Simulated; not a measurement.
# Hg2Sn4S8Se, r2SCAN: a self-consistent calculation at fixed positions

Program: an electronic-structure code (development build), plane waves with its own PAW datasets. The cell is a crystal's, with a point defect. It was generated, and needn't be a real material.

## Input

Lengths are in Å, energies in eV and positions fractional. Keys for the starting density, mixing and convergence are left out.

```yaml
crystal:
  lattice:
    - [-0.338917, 5.438893, 5.102559]
    - [5.579839, -0.300801, 5.064442]
    - [5.611301, 5.432239, -0.332263]
  atoms:
    - { symbol: Hg, position: [0.997864, 0.995027, 0.005077] }
    - { symbol: Hg, position: [0.255288, 0.255645, 0.247989] }
    - { symbol: Sn, position: [0.639085, 0.622228, 0.604678] }
    - { symbol: Sn, position: [0.119076, 0.617675, 0.634532] }
    - { symbol: Sn, position: [0.628542, 0.62984, 0.130904] }
    - { symbol: Sn, position: [0.626807, 0.110782, 0.634576] }
    - { symbol: S, position: [0.380814, 0.39379, 0.372875] }
    - { symbol: S, position: [0.411381, 0.859032, 0.86724] }
    - { symbol: S, position: [0.400977, 0.394141, 0.826484] }
    - { symbol: S, position: [0.843051, 0.421323, 0.871944] }
    - { symbol: S, position: [0.822503, 0.403214, 0.382929] }
    - { symbol: S, position: [0.860333, 0.843133, 0.876704] }
    - { symbol: S, position: [0.397942, 0.828523, 0.388339] }
    - { symbol: S, position: [0.870378, 0.849118, 0.423777] }
    - { symbol: Se, position: [0.247813, 0.949758, 0.641033] }
kpoints:
  mp_grid: { grid: [3, 3, 3], shift: [0.0, 0.0, 0.0] }
magnetization:
  spin_polarized: false
scf:
  occupations: { method: fermi_dirac }
  lower_state_search: "off"
hamiltonian:
  pseudopotentials: { kind: paw }
  xc: r2scan
basis:
  ecutwfc: 500
```

## Result

- Free energy: -64533.4512 eV per cell, -4302.2301 eV per atom (its zero depends on the PAW datasets)
- Energy extrapolated to zero smearing: -64533.3261 eV per cell
- Valence electrons: 160
- k-points at the start of the run: 14
- Spin: not polarised

Electrons near each atom are the smooth valence density's integral over a sphere (radii in Å: Hg 1.40, Sn 1.40, S 1.32, Se 1.40). The spheres may overlap, only waves up to 11 Å⁻¹ are summed, and the values aren't ionic charges.

| Atom | Electrons |
|---|---|
| Hg 1 | 18.56 |
| Hg 2 | 18.59 |
| Sn 3 | 12.36 |
| Sn 4 | 12.24 |
| Sn 5 | 12.33 |
| Sn 6 | 12.22 |
| S 7 | 5.41 |
| S 8 | 5.47 |
| S 9 | 5.35 |
| S 10 | 5.35 |
| S 11 | 5.41 |
| S 12 | 5.48 |
| S 13 | 5.55 |
| S 14 | 5.40 |
| Se 15 | 15.36 |

Long-wave Fourier components of the smooth valence density, as its integral over the cell times exp(-iG·r), in electrons:

| h k l | d, Å | Re | Im |
|---|---|---|---|
| 0 0 1 | 6.524 | -11.2 | 12.2 |
| 1 0 0 | 6.500 | -2.68 | -9.48 |
| 0 1 0 | 6.451 | 9.10 | 9.85 |
| 1 1 1 | 6.002 | 5.58 | 10.9 |
| 0 1 1 | 5.748 | -10.1 | 8.27 |
| 1 0 1 | 5.573 | 10.9 | 9.34 |
| 1 1 0 | 5.235 | 1.47 | -11.4 |
| 1 -1 0 | 4.120 | 28.2 | -13.9 |
| 1 0 -1 | 4.012 | 21.0 | 5.85 |
| 0 1 -1 | 3.929 | 26.3 | -13.3 |
| 1 1 2 | 3.892 | 18.2 | -4.22 |
| 1 2 1 | 3.743 | 32.9 | 7.84 |
| 2 1 1 | 3.711 | 40.1 | -10.1 |
| 1 -1 -1 | 3.533 | 17.3 | 38.0 |

This state isn't known to be the ground state.
